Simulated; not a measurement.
# YF6Cs2Tl, r2SCAN: a self-consistent calculation at fixed positions

Program: an electronic-structure code (development build), plane waves with its own PAW datasets. The cell is a known structure type with other elements put in, at an estimated volume. It was generated, and needn't be a real material.

## Input

Lengths are in Å, energies in eV and positions fractional. Keys for the starting density, mixing and convergence are left out.

```yaml
crystal:
  lattice:
    - [0.0, 4.661152, 4.661152]
    - [4.661152, 0.0, 4.661152]
    - [4.661152, 4.661152, 0.0]
  atoms:
    - { symbol: "Y", position: [0.0, 0.0, 0.0] }
    - { symbol: F, position: [0.79, 0.21, 0.21] }
    - { symbol: F, position: [0.21, 0.79, 0.21] }
    - { symbol: F, position: [0.21, 0.79, 0.79] }
    - { symbol: F, position: [0.79, 0.21, 0.79] }
    - { symbol: F, position: [0.21, 0.21, 0.79] }
    - { symbol: F, position: [0.79, 0.79, 0.21] }
    - { symbol: Cs, position: [0.25, 0.25, 0.25] }
    - { symbol: Cs, position: [0.75, 0.75, 0.75] }
    - { symbol: Tl, position: [0.5, 0.5, 0.5] }
kpoints:
  mp_grid: { grid: [4, 4, 4], shift: [0.0, 0.0, 0.0] }
magnetization:
  spin_polarized: false
scf:
  occupations: { method: cold, width: 0.2977 }
  lower_state_search: "off"
hamiltonian:
  pseudopotentials: { kind: paw }
  xc: r2scan
basis:
  ecutwfc: 500
```

## Result

- Free energy: -31562.2877 eV per cell, -3156.2288 eV per atom (its zero depends on the PAW datasets)
- Energy extrapolated to zero smearing: -31562.2877 eV per cell
- Valence electrons: 84
- k-points at the start of the run: 8
- Spin: not polarised

Electrons near each atom are the smooth valence density's integral over a sphere (radii in Å: Y 1.40, F 0.96, Cs 1.40, Tl 1.40). The spheres may overlap, only waves up to 11 Å⁻¹ are summed, and the values aren't ionic charges.

| Atom | Electrons |
|---|---|
| Y 1 | 10.26 |
| F 2 | 6.80 |
| F 3 | 6.80 |
| F 4 | 6.80 |
| F 5 | 6.80 |
| F 6 | 6.80 |
| F 7 | 6.80 |
| Cs 8 | 6.68 |
| Cs 9 | 6.68 |
| Tl 10 | 11.16 |

Long-wave Fourier components of the smooth valence density, as its integral over the cell times exp(-iG·r), in electrons:

| h k l | d, Å | Re | Im |
|---|---|---|---|
| 0 0 1 | 5.382 | 7.86 | 0.00 |
| 0 1 0 | 5.382 | 7.86 | 0.00 |
| 1 0 0 | 5.382 | 7.86 | 0.00 |
| 1 1 1 | 5.382 | 7.86 | 0.00 |
| 0 1 1 | 4.661 | 21.0 | 0.00 |
| 1 0 1 | 4.661 | 21.0 | 0.00 |
| 1 1 0 | 4.661 | 21.0 | 0.00 |
| 0 1 -1 | 3.296 | 11.9 | 0.00 |
| 1 0 -1 | 3.296 | 11.9 | 0.00 |
| 1 1 2 | 3.296 | 11.9 | 0.00 |
| 1 2 1 | 3.296 | 11.9 | 0.00 |
| 1 -1 0 | 3.296 | 11.9 | 0.00 |
| 2 1 1 | 3.296 | 11.9 | 0.00 |
| 0 1 2 | 2.811 | -3.52 | 0.00 |

This state isn't known to be the ground state.
